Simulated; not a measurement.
# Rh3Sc, PBE: a self-consistent calculation at fixed positions

Program: an electronic-structure code (development build), plane waves with its own PAW datasets. The cell is strained, with displaced atoms. It was generated, and needn't be a real material.

## Input

Lengths are in Å, energies in eV and positions fractional. Keys for the starting density, mixing and convergence are left out.

```yaml
crystal:
  lattice:
    - [3.802372, 0.095125, -0.104542]
    - [0.095125, 3.854443, -0.166631]
    - [-0.104542, -0.166631, 3.752505]
  atoms:
    - { symbol: Rh, position: [0.016888, 0.480186, 0.446126] }
    - { symbol: Rh, position: [0.508973, 0.039657, 0.489351] }
    - { symbol: Rh, position: [0.489671, 0.487284, 0.960493] }
    - { symbol: Sc, position: [0.995651, 0.961194, 0.945281] }
kpoints:
  mp_grid: { grid: [5, 5, 5], shift: [0.5, 0.5, 0.0] }
magnetization:
  spin_polarized: false
scf:
  occupations: { method: fermi_dirac }
  lower_state_search: "off"
hamiltonian:
  pseudopotentials: { kind: paw }
  xc: pbe
basis:
  ecutwfc: 420
```

## Result

- Free energy: -21345.6027 eV per cell, -5336.4007 eV per atom (its zero depends on the PAW datasets)
- Energy extrapolated to zero smearing: -21345.5434 eV per cell
- Valence electrons: 62
- k-points at the start of the run: 63
- Spin: not polarised

Electrons near each atom are the smooth valence density's integral over a sphere (radii in Å: Rh 1.40, Sc 1.40). The spheres may overlap, only waves up to 11 Å⁻¹ are summed, and the values aren't ionic charges.

| Atom | Electrons |
|---|---|
| Rh 1 | 16.64 |
| Rh 2 | 16.68 |
| Rh 3 | 16.67 |
| Sc 4 | 10.22 |

Long-wave Fourier components of the smooth valence density, as the integral over the cell of the density times exp(-iG·r), in electrons:

| h k l | d, Å | Re | Im |
|---|---|---|---|
| 0 1 0 | 3.840 | -5.50 | -3.84 |
| 1 0 0 | 3.795 | -5.01 | -1.23 |
| 0 0 1 | 3.738 | -5.05 | 0.63 |
| 0 1 -1 | 2.801 | -3.70 | 2.09 |
| 1 1 0 | 2.764 | -3.89 | 5.86 |
| 1 0 -1 | 2.735 | -3.24 | 3.00 |
| 1 -1 0 | 2.639 | -3.58 | -1.00 |
| 1 0 1 | 2.596 | -3.47 | -2.93 |
| 0 1 1 | 2.571 | -5.01 | 5.90 |
| 1 1 -1 | 2.336 | 28.7 | -6.82 |
| 1 -1 1 | 2.179 | 26.6 | 5.06 |
| 1 -1 -1 | 2.134 | 24.2 | -7.27 |
| 1 1 1 | 2.123 | 24.2 | 6.13 |
| 0 2 0 | 1.920 | 21.0 | 1.29 |

This state isn't known to be the ground state.
